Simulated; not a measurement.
# Ho2La2Ti2F8, PBE: a self-consistent calculation at fixed positions

Program: an electronic-structure code (development build), plane waves with its own PAW datasets. The cell is a known structure type with other elements put in, then strained and with its atoms displaced. It was generated, and needn't be a real material.

## Input

Lengths are in Å, energies in eV and positions fractional. Keys for the starting density, mixing and convergence are left out.

```yaml
crystal:
  lattice:
    - [4.234081, 0.001324, 0.000707]
    - [0.001324, 4.243131, -0.004065]
    - [0.002266, -0.013024, 13.569021]
  atoms:
    - { symbol: Ho, position: [0.001522, 0.000381, 0.997216] }
    - { symbol: Ho, position: [0.503415, 0.492361, 0.990361] }
    - { symbol: La, position: [0.980794, 0.507864, 0.381446] }
    - { symbol: La, position: [0.505813, 0.004859, 0.61772] }
    - { symbol: Ti, position: [0.008939, 0.509123, 0.793755] }
    - { symbol: Ti, position: [0.500333, 0.998055, 0.206211] }
    - { symbol: F, position: [0.983229, 0.002697, 0.762615] }
    - { symbol: F, position: [0.493937, 0.501172, 0.75477] }
    - { symbol: F, position: [0.489264, 0.501558, 0.242362] }
    - { symbol: F, position: [0.994512, 0.012402, 0.238648] }
    - { symbol: F, position: [0.025645, 0.503272, 0.580968] }
    - { symbol: F, position: [0.504226, 0.0017, 0.417204] }
    - { symbol: F, position: [0.98659, 0.489158, 0.934285] }
    - { symbol: F, position: [0.509295, 0.988521, 0.058445] }
kpoints:
  mp_grid: { grid: [4, 4, 2], shift: [0.0, 0.0, 0.0] }
magnetization:
  spin_polarized: false
scf:
  occupations: { method: gaussian, width: 0.0545 }
  lower_state_search: "off"
hamiltonian:
  pseudopotentials: { kind: paw }
  xc: pbe
total_charge: 2
basis:
  ecutwfc: 420
```

## Result

- Free energy: -46629.7259 eV per cell, -3330.6947 eV per atom (its zero depends on the PAW datasets)
- Energy extrapolated to zero smearing: -46629.6852 eV per cell
- Valence electrons: 142
- k-points at the start of the run: 20
- Spin: not polarised

Electrons near each atom are the smooth valence density's integral over a sphere (radii in Å: Ho 1.40, La 1.40, Ti 1.40, F 0.96). The spheres may overlap, only waves up to 11 Å⁻¹ are summed, and the values aren't ionic charges.

| Atom | Electrons |
|---|---|
| Ho 1 | 19.26 |
| Ho 2 | 19.27 |
| La 3 | 7.97 |
| La 4 | 7.96 |
| Ti 5 | 10.95 |
| Ti 6 | 10.80 |
| F 7 | 6.68 |
| F 8 | 6.68 |
| F 9 | 6.67 |
| F 10 | 6.68 |
| F 11 | 6.61 |
| F 12 | 6.61 |
| F 13 | 6.83 |
| F 14 | 6.79 |

Long-wave Fourier components of the smooth valence density, as its integral over the cell times exp(-iG·r), in electrons:

| h k l | d, Å | Re | Im |
|---|---|---|---|
| 0 0 1 | 13.569 | 34.2 | 1.78 |
| 0 0 2 | 6.785 | 11.0 | 3.33 |
| 0 0 3 | 4.523 | 27.9 | 4.33 |
| 0 1 0 | 4.243 | 0.02 | -0.48 |
| 1 0 0 | 4.234 | -0.16 | 0.91 |
| 0 1 -1 | 4.052 | 0.76 | 19.3 |
| 0 1 1 | 4.048 | 0.44 | -20.9 |
| 1 0 1 | 4.042 | 1.12 | 19.6 |
| 1 0 -1 | 4.042 | -0.30 | -17.8 |
| 0 1 -2 | 3.601 | 0.44 | 17.0 |
| 0 1 2 | 3.594 | 0.66 | -18.5 |
| 1 0 2 | 3.592 | -1.49 | 16.3 |
| 1 0 -2 | 3.591 | 1.23 | -15.2 |
| 0 0 4 | 3.392 | 43.8 | 4.60 |

This state isn't known to be the ground state.
